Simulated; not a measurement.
# KAs4O6Br, r2SCAN: a self-consistent calculation at fixed positions

Program: an electronic-structure code (development build), plane waves with its own PAW datasets. The cell is strained, with displaced atoms. It was generated, and needn't be a real material.

## Input

Lengths are in Å, energies in eV and positions fractional. Keys for the starting density, mixing and convergence are left out.

```yaml
crystal:
  lattice:
    - [5.069032, 0.004976, -0.003216]
    - [-2.530206, 4.382241, 0.00011]
    - [-0.005478, -0.002946, 8.633975]
  atoms:
    - { symbol: K, position: [0.012783, 0.004454, 0.512962] }
    - { symbol: As, position: [0.340877, 0.675458, 0.213442] }
    - { symbol: As, position: [0.663083, 0.332382, 0.198315] }
    - { symbol: As, position: [0.336924, 0.678234, 0.803715] }
    - { symbol: As, position: [0.674786, 0.354812, 0.800591] }
    - { symbol: O, position: [0.510389, 0.017705, 0.311286] }
    - { symbol: O, position: [0.50599, 0.489673, 0.31969] }
    - { symbol: O, position: [0.014161, 0.519265, 0.314571] }
    - { symbol: O, position: [0.996242, 0.498679, 0.685227] }
    - { symbol: O, position: [0.512064, 0.532443, 0.687053] }
    - { symbol: O, position: [0.506019, 0.999904, 0.68788] }
    - { symbol: Br, position: [0.008231, 0.020139, 0.003201] }
kpoints:
  mp_grid: { grid: [4, 4, 2], shift: [0.5, 0.0, 0.0] }
magnetization:
  spin_polarized: false
scf:
  occupations: { method: cold, width: 0.0117 }
  lower_state_search: "off"
hamiltonian:
  pseudopotentials: { kind: paw }
  xc: r2scan
basis:
  ecutwfc: 500
```

## Result

- Free energy: -27205.2922 eV per cell, -2267.1077 eV per atom (its zero depends on the PAW datasets)
- Energy extrapolated to zero smearing: -27205.2922 eV per cell
- Valence electrons: 112
- k-points at the start of the run: 16
- Spin: not polarised

Electrons near each atom are the smooth valence density's integral over a sphere (radii in Å: K 1.40, As 1.40, O 0.95, Br 1.40). The spheres may overlap, only waves up to 11 Å⁻¹ are summed, and the values aren't ionic charges.

| Atom | Electrons |
|---|---|
| K 1 | 7.80 |
| As 2 | 15.77 |
| As 3 | 15.56 |
| As 4 | 15.51 |
| As 5 | 15.29 |
| O 6 | 5.97 |
| O 7 | 5.89 |
| O 8 | 5.90 |
| O 9 | 5.87 |
| O 10 | 5.89 |
| O 11 | 5.86 |
| Br 12 | 6.08 |

Long-wave Fourier components of the smooth valence density, as its integral over the cell times exp(-iG·r), in electrons:

| h k l | d, Å | Re | Im |
|---|---|---|---|
| 0 0 1 | 8.634 | 1.22 | 0.23 |
| 1 0 0 | 4.392 | -23.7 | 0.60 |
| 1 -1 0 | 4.385 | -22.8 | -1.05 |
| 0 1 0 | 4.385 | -23.1 | 1.56 |
| 0 0 2 | 4.317 | -49.0 | 0.97 |
| 1 0 -1 | 3.917 | -3.88 | -0.63 |
| 1 0 1 | 3.913 | -6.11 | 2.27 |
| 1 -1 -1 | 3.911 | -4.31 | -1.16 |
| 0 1 -1 | 3.910 | -2.90 | -0.35 |
| 0 1 1 | 3.908 | -6.39 | -1.36 |
| 1 -1 1 | 3.908 | -5.55 | 0.66 |
| 1 0 -2 | 3.081 | 29.2 | 0.79 |
| 1 -1 -2 | 3.078 | 30.9 | 1.31 |
| 0 1 -2 | 3.077 | 31.5 | -0.06 |

This state isn't known to be the ground state.
